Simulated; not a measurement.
# BiRbF6, r2SCAN with spin-orbit coupling: a self-consistent calculation at fixed positions

Program: an electronic-structure code (development build), plane waves with its own PAW datasets. The cell is strained, with displaced atoms. It was generated, and needn't be a real material.

## Input

Lengths are in Å, energies in eV and positions fractional. Keys for the starting density, mixing and convergence are left out.

```yaml
crystal:
  lattice:
    - [3.728756, 2.327854, 2.52227]
    - [-3.621228, 2.192828, 2.478909]
    - [-0.063173, -4.503455, 2.485997]
  atoms:
    - { symbol: Bi, position: [0.00074, 0.000407, 0.009795] }
    - { symbol: Rb, position: [0.499058, 0.497235, 0.50689] }
    - { symbol: F, position: [0.716241, 0.784741, 0.103227] }
    - { symbol: F, position: [0.101645, 0.707035, 0.795872] }
    - { symbol: F, position: [0.800773, 0.10878, 0.702369] }
    - { symbol: F, position: [0.291617, 0.223341, 0.896526] }
    - { symbol: F, position: [0.887435, 0.278658, 0.20472] }
    - { symbol: F, position: [0.196078, 0.895618, 0.285285] }
kpoints:
  mp_grid: { grid: [4, 4, 4], shift: [0.0, 0.5, 0.5] }
magnetization:
  noncollinear: true
  spin_orbit: true
scf:
  occupations: { method: methfessel_paxton, width: 0.0966 }
hamiltonian:
  pseudopotentials: { kind: paw_fr }
  xc: r2scan
basis:
  ecutwfc: 500
```

## Result

- Free energy: -20507.8788 eV per cell, -2563.4849 eV per atom (its zero depends on the PAW datasets)
- Energy extrapolated to zero smearing: -20507.8788 eV per cell
- Valence electrons: 66
- k-points at the start of the run: 32
- Spin: spinor wavefunctions, with every site's spin moment under 0.01 μB

Electrons near each atom are the smooth valence density's integral over a sphere (radii in Å: Bi 1.40, Rb 1.40, F 0.96). The spheres may overlap, only waves up to 11 Å⁻¹ are summed, and the values aren't ionic charges.

| Atom | Electrons |
|---|---|
| Bi 1 | 14.84 |
| Rb 2 | 7.46 |
| F 3 | 6.82 |
| F 4 | 6.83 |
| F 5 | 6.81 |
| F 6 | 6.77 |
| F 7 | 6.89 |
| F 8 | 6.92 |

Long-wave Fourier components of the smooth valence density, as its integral over the cell times exp(-iG·r), in electrons:

| h k l | d, Å | Re | Im |
|---|---|---|---|
| 0 0 1 | 5.007 | 15.3 | -0.46 |
| 1 0 0 | 4.962 | 15.9 | 0.39 |
| 0 1 0 | 4.828 | 14.3 | -0.48 |
| 1 0 -1 | 3.904 | 11.0 | 0.55 |
| 0 1 -1 | 3.782 | 10.1 | 1.99 |
| 1 -1 0 | 3.673 | 11.9 | -0.06 |
| 1 1 0 | 3.281 | 16.2 | 0.99 |
| 1 0 1 | 3.238 | 15.4 | -1.07 |
| 0 1 1 | 3.233 | 14.6 | -1.22 |
| 1 1 -1 | 3.086 | 9.40 | 1.32 |
| 1 -1 -1 | 2.988 | 10.7 | 0.24 |
| 1 -1 1 | 2.936 | 9.28 | -0.87 |
| 0 0 2 | 2.504 | -4.64 | -1.68 |
| 1 1 1 | 2.496 | -19.3 | -0.79 |

This state isn't known to be the ground state.
